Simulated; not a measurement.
# Mg2F2N4, a composed functional: a self-consistent calculation at fixed positions

Program: an electronic-structure code (development build), plane waves with its own PAW datasets. The cell is a known structure type with other elements put in, then strained and with its atoms displaced. It was generated, and needn't be a real material.

## Input

Lengths are in Å, energies in eV and positions fractional. Keys for the starting density, mixing and convergence are left out.

```yaml
crystal:
  lattice:
    - [2.822028, 0.013537, -0.006741]
    - [-1.399286, 2.482824, -0.015444]
    - [-0.024435, -0.078746, 10.368937]
  atoms:
    - { symbol: Mg, position: [0.993836, 0.019055, 0.995202] }
    - { symbol: Mg, position: [0.005194, 0.978309, 0.491054] }
    - { symbol: F, position: [0.299272, 0.659588, 0.74908] }
    - { symbol: F, position: [0.654672, 0.31927, 0.250494] }
    - { symbol: "N", position: [0.354055, 0.676057, 0.135595] }
    - { symbol: "N", position: [0.662079, 0.354099, 0.631898] }
    - { symbol: "N", position: [0.369563, 0.683308, 0.357322] }
    - { symbol: "N", position: [0.682153, 0.340738, 0.866299] }
kpoints:
  mp_grid: { grid: [5, 5, 1], shift: [0, 0, 0] }
magnetization:
  spin_polarized: false
scf:
  occupations: { method: fermi_dirac, width: 0.0728 }
hamiltonian:
  pseudopotentials: { kind: paw }
  xc:
    exchange: pbe
    correlation: pbe
    exx: [{ coeff: 0.386, omega: 0.811 }, { coeff: 0.106 }]
basis:
  ecutwfc: 420
```

## Result

The hybrid ran on the mesh above. Its free energy and density were then corrected to a 7×7×2 mesh, by adding the change that a PBE run showed between the two meshes.

- Free energy: -6972.7868 eV per cell, -871.5983 eV per atom (its zero depends on the PAW datasets)
- Valence electrons: 54
- k-points at the start of the run: 13
- Spin: not polarised

Electrons near each atom are the smooth valence density's integral over a sphere (radii in Å: Mg 1.40, F 0.96, N 1.02). The spheres may overlap, only waves up to 11 Å⁻¹ are summed, and the values aren't ionic charges.

| Atom | Electrons |
|---|---|
| Mg 1 | 9.75 |
| Mg 2 | 9.69 |
| F 3 | 6.53 |
| F 4 | 6.56 |
| N 5 | 4.40 |
| N 6 | 4.38 |
| N 7 | 4.45 |
| N 8 | 4.44 |

Long-wave Fourier components of the smooth valence density, as its integral over the cell times exp(-iG·r), in electrons:

| h k l | d, Å | Re | Im |
|---|---|---|---|
| 0 0 1 | 10.368 | 0.08 | -0.49 |
| 0 0 2 | 5.184 | 1.97 | 1.39 |
| 0 0 3 | 3.456 | 0.38 | 0.15 |
| 0 0 4 | 2.592 | 11.9 | 1.75 |
| 0 1 0 | 2.489 | 3.06 | 0.34 |
| 1 0 0 | 2.465 | 3.04 | 0.15 |
| 1 -1 0 | 2.445 | 2.86 | -0.32 |
| 0 1 -1 | 2.429 | 1.44 | -0.64 |
| 0 1 1 | 2.412 | -1.35 | -2.82 |
| 1 0 -1 | 2.404 | -1.64 | -1.21 |
| 1 0 1 | 2.392 | 2.24 | 1.99 |
| 1 -1 1 | 2.382 | -1.10 | 1.56 |
| 1 -1 -1 | 2.378 | 0.35 | 3.06 |
| 0 1 -2 | 2.257 | 16.9 | -1.20 |

This state isn't known to be the ground state.
